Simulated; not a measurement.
# BeGa15N16, PBE: a self-consistent calculation at fixed positions

Program: an electronic-structure code (development build), plane waves with its own PAW datasets. The cell is a crystal's, with a point defect. It was generated, and needn't be a real material.

## Input

Lengths are in Å, energies in eV and positions fractional. Keys for the starting density, mixing and convergence are left out.

```yaml
crystal:
  lattice:
    - [-4.50505139, 4.50505139, 4.50505139]
    - [4.50505139, -4.50505139, 4.50505139]
    - [4.50505139, 4.50505139, -4.50505139]
  atoms:
    - { symbol: Be, position: [0.0, 0.0, 0.0] }
    - { symbol: Ga, position: [0.0, 0.25, 0.75] }
    - { symbol: Ga, position: [0.0, 0.5, 0.5] }
    - { symbol: Ga, position: [0.0, 0.75, 0.25] }
    - { symbol: Ga, position: [0.25, 0.0, 0.75] }
    - { symbol: Ga, position: [0.25, 0.25, 0.5] }
    - { symbol: Ga, position: [0.25, 0.5, 0.25] }
    - { symbol: Ga, position: [0.25, 0.75, 0.0] }
    - { symbol: Ga, position: [0.5, 0.0, 0.5] }
    - { symbol: Ga, position: [0.5, 0.25, 0.25] }
    - { symbol: Ga, position: [0.5, 0.5, 0.0] }
    - { symbol: Ga, position: [0.5, 0.75, 0.75] }
    - { symbol: Ga, position: [0.75, 0.0, 0.25] }
    - { symbol: Ga, position: [0.75, 0.25, 0.0] }
    - { symbol: Ga, position: [0.75, 0.5, 0.75] }
    - { symbol: Ga, position: [0.75, 0.75, 0.5] }
    - { symbol: "N", position: [0.25, 0.25, 0.25], spin: 0.25 }
    - { symbol: "N", position: [0.25, 0.5, 0.0] }
    - { symbol: "N", position: [0.25, 0.75, 0.75] }
    - { symbol: "N", position: [0.25, 0.0, 0.5] }
    - { symbol: "N", position: [0.5, 0.25, 0.0] }
    - { symbol: "N", position: [0.5, 0.5, 0.75] }
    - { symbol: "N", position: [0.5, 0.75, 0.5] }
    - { symbol: "N", position: [0.5, 0.0, 0.25] }
    - { symbol: "N", position: [0.75, 0.25, 0.75] }
    - { symbol: "N", position: [0.75, 0.5, 0.5] }
    - { symbol: "N", position: [0.75, 0.75, 0.25] }
    - { symbol: "N", position: [0.75, 0.0, 0.0], spin: 0.25 }
    - { symbol: "N", position: [0.0, 0.25, 0.5] }
    - { symbol: "N", position: [0.0, 0.5, 0.25] }
    - { symbol: "N", position: [0.0, 0.75, 0.0], spin: 0.25 }
    - { symbol: "N", position: [0.0, 0.0, 0.75], spin: 0.25 }
kpoints:
  mp_grid: { grid: [3, 3, 3], shift: [0.0, 0.0, 0.0] }
magnetization:
  spin_polarized: true
scf:
  occupations: { method: fermi_dirac }
hamiltonian:
  pseudopotentials: { kind: paw }
  xc: pbe
basis:
  ecutwfc: 420
```

## Result

- Free energy: -62994.9380 eV per cell, -1968.5918 eV per atom (its zero depends on the PAW datasets)
- Energy extrapolated to zero smearing: -62994.8692 eV per cell
- Valence electrons: 277
- k-points at the start of the run: 4
- Spin: collinear, with every site's spin moment under 0.01 μB

Electrons near each atom are the smooth valence density's integral over a sphere (radii in Å: Be 1.31, Ga 1.40, N 1.02). The spheres may overlap, only waves up to 11 Å⁻¹ are summed, and the values aren't ionic charges.

| Atom | Electrons |
|---|---|
| Be 1 | 2.13 |
| Ga 2 | 12.97 |
| Ga 3 | 12.97 |
| Ga 4 | 12.97 |
| Ga 5 | 12.97 |
| Ga 6 | 12.97 |
| Ga 7 | 12.97 |
| Ga 8 | 12.97 |
| Ga 9 | 12.97 |
| Ga 10 | 12.97 |
| Ga 11 | 12.97 |
| Ga 12 | 12.97 |
| Ga 13 | 12.97 |
| Ga 14 | 12.97 |
| Ga 15 | 12.97 |
| Ga 16 | 12.97 |
| N 17 | 4.92 |
| N 18 | 4.99 |
| N 19 | 4.99 |
| N 20 | 4.99 |
| N 21 | 4.99 |
| N 22 | 4.99 |
| N 23 | 4.99 |
| N 24 | 4.99 |
| N 25 | 4.99 |
| N 26 | 4.99 |
| N 27 | 4.99 |
| N 28 | 4.92 |
| N 29 | 4.99 |
| N 30 | 4.99 |
| N 31 | 4.92 |
| N 32 | 4.92 |

Long-wave Fourier components of the smooth valence density, as its integral over the cell times exp(-iG·r), in electrons:

| h k l | d, Å | Re | Im |
|---|---|---|---|
| 0 0 1 | 6.371 | -10.2 | 0.00 |
| 0 1 0 | 6.371 | -10.2 | 0.00 |
| 0 1 -1 | 6.371 | -10.2 | 0.00 |
| 1 0 0 | 6.371 | -10.2 | 0.00 |
| 1 0 -1 | 6.371 | -10.2 | 0.00 |
| 1 -1 0 | 6.371 | -10.2 | 0.00 |
| 1 1 -1 | 4.505 | -9.62 | 0.00 |
| 1 -1 1 | 4.505 | -9.62 | 0.00 |
| 1 -1 -1 | 4.505 | -9.62 | 0.00 |
| 0 1 1 | 3.678 | -9.12 | 0.03 |
| 0 1 -2 | 3.678 | -9.12 | 0.03 |
| 1 0 1 | 3.678 | -9.12 | 0.03 |
| 1 0 -2 | 3.678 | -9.12 | 0.03 |
| 1 -2 0 | 3.678 | -9.12 | 0.03 |

This state isn't known to be the ground state.
